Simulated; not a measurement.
# Ba2W2O8, a composed functional: a self-consistent calculation at fixed positions

Program: an electronic-structure code (development build), plane waves with its own PAW datasets. The cell is a known structure type with other elements put in, at an estimated volume. It was generated, and needn't be a real material.

## Input

Lengths are in Å, energies in eV and positions fractional. Keys for the starting density, mixing and convergence are left out.

```yaml
crystal:
  lattice:
    - [5.40624, 0.0, 0.0]
    - [0.0, 6.29417, 0.0]
    - [-0.14264, 0.0, 5.447246]
  atoms:
    - { symbol: Ba, position: [0.5, 0.6979, 0.25] }
    - { symbol: Ba, position: [0.5, 0.3021, 0.75] }
    - { symbol: W, position: [0.0, 0.1784, 0.25] }
    - { symbol: W, position: [0.0, 0.8216, 0.75] }
    - { symbol: O, position: [0.203, 0.096, 0.952] }
    - { symbol: O, position: [0.797, 0.096, 0.548] }
    - { symbol: O, position: [0.797, 0.904, 0.048] }
    - { symbol: O, position: [0.203, 0.904, 0.452] }
    - { symbol: O, position: [0.241, 0.371, 0.382] }
    - { symbol: O, position: [0.759, 0.371, 0.118] }
    - { symbol: O, position: [0.759, 0.629, 0.618] }
    - { symbol: O, position: [0.241, 0.629, 0.882] }
kpoints:
  mp_grid: { grid: [4, 3, 4], shift: [0.0, 0.5, 0.5] }
magnetization:
  spin_polarized: false
scf:
  occupations: { method: gaussian, width: 0.0504 }
  lower_state_search: "off"
hamiltonian:
  pseudopotentials: { kind: paw }
  xc: { exchange: { rpw86: 0.11, b88: 0.89 }, correlation: lyp }
basis:
  ecutwfc: 420
```

## Result

- Free energy: -37338.0272 eV per cell, -3111.5023 eV per atom (its zero depends on the PAW datasets)
- Energy extrapolated to zero smearing: -37338.0272 eV per cell
- Valence electrons: 96
- k-points at the start of the run: 16
- Spin: not polarised

Electrons near each atom are the smooth valence density's integral over a sphere (radii in Å: Ba 1.40, W 1.40, O 0.95). The spheres may overlap, only waves up to 11 Å⁻¹ are summed, and the values aren't ionic charges.

| Atom | Electrons |
|---|---|
| Ba 1 | 7.57 |
| Ba 2 | 7.57 |
| W 3 | 12.55 |
| W 4 | 12.55 |
| O 5 | 5.68 |
| O 6 | 5.68 |
| O 7 | 5.68 |
| O 8 | 5.68 |
| O 9 | 5.68 |
| O 10 | 5.68 |
| O 11 | 5.68 |
| O 12 | 5.68 |

Long-wave Fourier components of the smooth valence density, as its integral over the cell times exp(-iG·r), in electrons:

| h k l | d, Å | Re | Im |
|---|---|---|---|
| 0 1 0 | 6.294 | 8.23 | 0.00 |
| 1 0 0 | 5.404 | 15.7 | 0.00 |
| 0 1 1 | 4.119 | -13.1 | 0.00 |
| 0 1 -1 | 4.119 | 13.1 | 0.00 |
| 1 1 0 | 4.100 | 15.7 | 0.00 |
| 1 -1 0 | 4.100 | 15.7 | 0.00 |
| 1 1 -1 | 3.308 | 21.7 | 0.00 |
| 1 -1 -1 | 3.308 | -21.7 | 0.00 |
| 1 1 1 | 3.245 | -20.7 | 0.00 |
| 1 -1 1 | 3.245 | 20.7 | 0.00 |
| 0 2 0 | 3.147 | -9.72 | 0.00 |
| 0 2 1 | 2.725 | 2.59 | 0.00 |
| 0 2 -1 | 2.725 | -2.59 | 0.00 |
| 0 0 2 | 2.724 | -3.05 | 0.00 |

This state isn't known to be the ground state.
